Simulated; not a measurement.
# O4Rb6H2, r2SCAN: a self-consistent calculation at fixed positions

Program: an electronic-structure code (development build), plane waves with its own PAW datasets. The cell is a known structure type with other elements put in, at an estimated volume. It was generated, and needn't be a real material.

## Input

Lengths are in Å, energies in eV and positions fractional. Keys for the starting density, mixing and convergence are left out.

```yaml
crystal:
  lattice:
    - [0.0, 0.0, 6.87549]
    - [6.338306, 0.0, 0.0]
    - [3.169153, 6.338306, -3.437745]
  atoms:
    - { symbol: O, position: [0.1344, 0.1391, 0.2688] }
    - { symbol: O, position: [0.8656, 0.8609, 0.7312] }
    - { symbol: O, position: [0.3656, 0.4079, 0.7312] }
    - { symbol: O, position: [0.6344, 0.5921, 0.2688] }
    - { symbol: Rb, position: [0.25, 0.5, 0.0] }
    - { symbol: Rb, position: [0.75, 0.5, 0.0] }
    - { symbol: H, position: [0.0, 0.0, 0.0] }
    - { symbol: H, position: [0.5, 0.0, 0.0] }
    - { symbol: Rb, position: [0.4905, 0.7595, 0.481] }
    - { symbol: Rb, position: [0.0095, 0.2405, 0.519] }
    - { symbol: Rb, position: [0.5095, 0.2405, 0.519] }
    - { symbol: Rb, position: [0.9905, 0.7595, 0.481] }
kpoints:
  mp_grid: { grid: [3, 3, 3], shift: [0.0, 0.0, 0.5] }
magnetization:
  spin_polarized: false
scf:
  occupations: { method: fermi_dirac, width: 0.0243 }
  lower_state_search: "off"
hamiltonian:
  pseudopotentials: { kind: paw }
  xc: r2scan
basis:
  ecutwfc: 500
```

## Result

- Free energy: -21968.7555 eV per cell, -1830.7296 eV per atom (its zero depends on the PAW datasets)
- Energy extrapolated to zero smearing: -21968.7555 eV per cell
- Valence electrons: 80
- k-points at the start of the run: 8
- Spin: not polarised

Electrons near each atom are the smooth valence density's integral over a sphere (radii in Å: O 0.95, Rb 1.40, H 0.66). The spheres may overlap, only waves up to 11 Å⁻¹ are summed, and the values aren't ionic charges.

| Atom | Electrons |
|---|---|
| O 1 | 5.47 |
| O 2 | 5.47 |
| O 3 | 5.47 |
| O 4 | 5.47 |
| Rb 5 | 7.52 |
| Rb 6 | 7.52 |
| H 7 | 0.41 |
| H 8 | 0.41 |
| Rb 9 | 7.54 |
| Rb 10 | 7.54 |
| Rb 11 | 7.54 |
| Rb 12 | 7.54 |

Long-wave Fourier components of the smooth valence density, as its integral over the cell times exp(-iG·r), in electrons:

| h k l | d, Å | Re | Im |
|---|---|---|---|
| 0 0 1 | 6.338 | -15.1 | 0.00 |
| 0 1 0 | 5.669 | -12.7 | 0.00 |
| 0 1 1 | 5.669 | -12.7 | 0.00 |
| 1 1 -1 | 3.755 | 20.7 | 0.00 |
| 1 -1 0 | 3.755 | 20.7 | 0.00 |
| 1 1 1 | 3.755 | -20.7 | 0.00 |
| 1 -1 -2 | 3.755 | -20.7 | 0.00 |
| 0 1 -1 | 3.516 | -9.85 | 0.00 |
| 0 1 2 | 3.516 | -9.85 | 0.00 |
| 2 0 -1 | 3.438 | -8.36 | 0.00 |
| 0 0 2 | 3.169 | 9.27 | 0.00 |
| 0 2 1 | 3.169 | 10.0 | 0.00 |
| 2 0 0 | 3.022 | 7.35 | 0.00 |
| 2 0 -2 | 3.022 | 7.35 | 0.00 |

This state isn't known to be the ground state.
